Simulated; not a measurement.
# Ni3CoSn2Hf4, PBE: a self-consistent calculation at fixed positions

Program: an electronic-structure code (development build), plane waves with its own PAW datasets. The cell is a crystal's, with a point defect. It was generated, and needn't be a real material.

## Input

Lengths are in Å, energies in eV and positions fractional. Keys for the starting density, mixing and convergence are left out.

```yaml
crystal:
  lattice:
    - [6.846746, -0.010937, 0.00679]
    - [-0.010937, 7.113819, -0.035194]
    - [0.003281, -0.017007, 3.366507]
  atoms:
    - { symbol: Ni, position: [0.392418, 0.857109, 0.029539] }
    - { symbol: Ni, position: [0.133481, 0.379086, 0.016967] }
    - { symbol: Co, position: [0.63003, 0.133318, 0.985266] }
    - { symbol: Ni, position: [0.890055, 0.61708, 0.997088] }
    - { symbol: Sn, position: [0.001532, 0.990382, 0.970651] }
    - { symbol: Sn, position: [0.504578, 0.491702, 0.010121] }
    - { symbol: Hf, position: [0.173832, 0.665687, 0.502333] }
    - { symbol: Hf, position: [0.325108, 0.181004, 0.501229] }
    - { symbol: Hf, position: [0.820911, 0.334457, 0.505073] }
    - { symbol: Hf, position: [0.669377, 0.833206, 0.487746] }
kpoints:
  mp_grid: { grid: [3, 3, 5], shift: [0.0, 0.0, 0.0] }
magnetization:
  spin_polarized: false
scf:
  occupations: { method: fermi_dirac, width: 0.0182 }
  lower_state_search: "off"
hamiltonian:
  pseudopotentials: { kind: paw }
  xc: pbe
basis:
  ecutwfc: 420
```

## Result

- Free energy: -97583.7070 eV per cell, -9758.3707 eV per atom (its zero depends on the PAW datasets)
- Energy extrapolated to zero smearing: -97583.7021 eV per cell
- Valence electrons: 203
- k-points at the start of the run: 23
- Spin: not polarised

Electrons near each atom are the smooth valence density's integral over a sphere (radii in Å: Ni 1.38, Co 1.39, Sn 1.40, Hf 1.40). The spheres may overlap, only waves up to 11 Å⁻¹ are summed, and the values aren't ionic charges.

| Atom | Electrons |
|---|---|
| Ni 1 | 18.01 |
| Ni 2 | 18.09 |
| Co 3 | 17.05 |
| Ni 4 | 18.04 |
| Sn 5 | 12.44 |
| Sn 6 | 12.57 |
| Hf 7 | 24.15 |
| Hf 8 | 24.06 |
| Hf 9 | 24.14 |
| Hf 10 | 24.10 |

Long-wave Fourier components of the smooth valence density, as its integral over the cell times exp(-iG·r), in electrons:

| h k l | d, Å | Re | Im |
|---|---|---|---|
| 0 1 0 | 7.114 | -5.85 | 0.23 |
| 1 0 0 | 6.847 | -0.89 | -0.58 |
| 1 -1 0 | 4.941 | -29.5 | 2.52 |
| 1 1 0 | 4.925 | -28.5 | 3.37 |
| 0 2 0 | 3.557 | -24.8 | 4.89 |
| 2 0 0 | 3.423 | -22.1 | -1.67 |
| 0 0 1 | 3.366 | -0.65 | -2.04 |
| 1 -2 0 | 3.160 | 23.4 | 8.69 |
| 1 2 0 | 3.152 | -9.88 | -0.98 |
| 2 -1 0 | 3.088 | -9.42 | -9.02 |
| 2 1 0 | 3.081 | 13.9 | 6.88 |
| 0 1 -1 | 3.055 | -4.79 | 0.60 |
| 0 1 1 | 3.031 | 1.49 | 2.82 |
| 1 0 1 | 3.023 | -1.47 | 3.04 |

This state isn't known to be the ground state.
